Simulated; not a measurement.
# S6B2Tl2, r2SCAN: a self-consistent calculation at fixed positions

Program: an electronic-structure code (development build), plane waves with its own PAW datasets. The cell is a known structure type with other elements put in, at an estimated volume. It was generated, and needn't be a real material.

## Input

Lengths are in Å, energies in eV and positions fractional. Keys for the starting density, mixing and convergence are left out.

```yaml
crystal:
  lattice:
    - [-2.687952, 0.0, 6.071439]
    - [5.823074, 0.0, 0.0]
    - [1.567561, 5.717589, 3.035719]
  atoms:
    - { symbol: S, position: [0.07831, 0.09689, 0.86722] }
    - { symbol: S, position: [0.94553, 0.46411, 0.13278] }
    - { symbol: B, position: [0.7241, 0.8051, 0.0478] }
    - { symbol: B, position: [0.7719, 0.3529, 0.9522] }
    - { symbol: S, position: [0.51661, 0.96001, 0.10538] }
    - { symbol: S, position: [0.62199, 0.56539, 0.89462] }
    - { symbol: S, position: [0.69343, 0.57983, 0.33474] }
    - { symbol: S, position: [0.02817, 0.41457, 0.66526] }
    - { symbol: Tl, position: [0.11348, 0.0855, 0.35108] }
    - { symbol: Tl, position: [0.46456, 0.93658, 0.64892] }
kpoints:
  mp_grid: { grid: [4, 4, 3], shift: [0.0, 0.0, 0.5] }
magnetization:
  spin_polarized: false
scf:
  occupations: { method: fermi_dirac }
  lower_state_search: "off"
hamiltonian:
  pseudopotentials: { kind: paw }
  xc: r2scan
basis:
  ecutwfc: 500
```

## Result

- Free energy: -28669.2721 eV per cell, -2866.9272 eV per atom (its zero depends on the PAW datasets)
- Energy extrapolated to zero smearing: -28669.2720 eV per cell
- Valence electrons: 68
- k-points at the start of the run: 26
- Spin: not polarised

Electrons near each atom are the smooth valence density's integral over a sphere (radii in Å: S 1.32, B 1.15, Tl 1.40). The spheres may overlap, only waves up to 11 Å⁻¹ are summed, and the values aren't ionic charges.

| Atom | Electrons |
|---|---|
| S 1 | 5.38 |
| S 2 | 5.38 |
| B 3 | 3.17 |
| B 4 | 3.17 |
| S 5 | 5.56 |
| S 6 | 5.56 |
| S 7 | 5.38 |
| S 8 | 5.38 |
| Tl 9 | 11.17 |
| Tl 10 | 11.17 |

Long-wave Fourier components of the smooth valence density, as the integral over the cell of the density times exp(-iG·r), in electrons:

| h k l | d, Å | Re | Im |
|---|---|---|---|
| 0 0 1 | 5.718 | 1.01 | 0.00 |
| 1 0 0 | 5.362 | 0.99 | 2.00 |
| 1 0 1 | 5.362 | 0.99 | 2.00 |
| 0 1 0 | 4.827 | 9.11 | -1.65 |
| 0 1 1 | 4.827 | -9.11 | 1.65 |
| 1 -1 1 | 3.836 | -4.94 | -9.69 |
| 1 -1 -1 | 3.836 | 4.94 | 9.69 |
| 1 0 2 | 3.228 | -1.29 | 13.5 |
| 1 0 -1 | 3.228 | -1.29 | 13.5 |
| 2 -1 0 | 3.141 | 12.0 | -1.60 |
| 2 -1 1 | 3.141 | -12.0 | 1.60 |
| 0 1 -1 | 3.099 | -3.91 | 0.35 |
| 0 1 2 | 3.099 | 3.91 | -0.35 |
| 2 0 1 | 3.036 | -7.32 | 6.72 |

This state isn't known to be the ground state.
